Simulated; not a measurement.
# Tl2InSc, PBE: a self-consistent calculation at fixed positions

Program: an electronic-structure code (development build), plane waves with its own PAW datasets. The cell is a known structure type with other elements put in, then strained and with its atoms displaced. It was generated, and needn't be a real material.

## Input

Lengths are in Å, energies in eV and positions fractional. Keys for the starting density, mixing and convergence are left out.

```yaml
crystal:
  lattice:
    - [-0.099723, 3.888467, 3.659901]
    - [3.583342, -0.100236, 3.660414]
    - [3.526071, 3.831709, -0.042966]
  atoms:
    - { symbol: Tl, position: [0.236389, 0.237719, 0.260192] }
    - { symbol: Tl, position: [0.73741, 0.73915, 0.764766] }
    - { symbol: In, position: [0.005408, 0.98043, 0.002328] }
    - { symbol: Sc, position: [0.49873, 0.503836, 0.503118] }
kpoints:
  mp_grid: { grid: [4, 4, 4], shift: [0.5, 0.5, 0.5] }
magnetization:
  spin_polarized: false
scf:
  occupations: { method: fermi_dirac }
  lower_state_search: "off"
hamiltonian:
  pseudopotentials: { kind: paw }
  xc: pbe
basis:
  ecutwfc: 420
```

## Result

- Free energy: -30621.8938 eV per cell, -7655.4735 eV per atom (its zero depends on the PAW datasets)
- Energy extrapolated to zero smearing: -30621.8365 eV per cell
- Valence electrons: 50
- k-points at the start of the run: 32
- Spin: not polarised

Electrons near each atom are the smooth valence density's integral over a sphere (radii in Å: Tl 1.40, In 1.40, Sc 1.40). The spheres may overlap, only waves up to 11 Å⁻¹ are summed, and the values aren't ionic charges.

| Atom | Electrons |
|---|---|
| Tl 1 | 11.34 |
| Tl 2 | 11.35 |
| In 3 | 11.39 |
| Sc 4 | 9.34 |

Long-wave Fourier components of the smooth valence density, as its integral over the cell times exp(-iG·r), in electrons:

| h k l | d, Å | Re | Im |
|---|---|---|---|
| 1 0 0 | 4.362 | 1.77 | -0.38 |
| 0 1 0 | 4.359 | 1.73 | 1.41 |
| 0 0 1 | 4.275 | 1.98 | -0.01 |
| 1 1 1 | 4.209 | 1.27 | 0.98 |
| 1 0 1 | 3.907 | -0.78 | -0.60 |
| 1 1 0 | 3.681 | -0.48 | -1.94 |
| 0 1 1 | 3.602 | -0.66 | 0.71 |
| 1 -1 0 | 2.706 | 24.7 | -0.77 |
| 0 1 -1 | 2.695 | 24.5 | 2.73 |
| 2 1 1 | 2.664 | 24.1 | 1.99 |
| 1 1 2 | 2.595 | 23.5 | 0.06 |
| 1 0 -1 | 2.590 | 23.4 | 1.86 |
| 1 2 1 | 2.559 | 22.9 | 2.61 |
| 1 -1 1 | 2.358 | 0.92 | -1.07 |

This state isn't known to be the ground state.
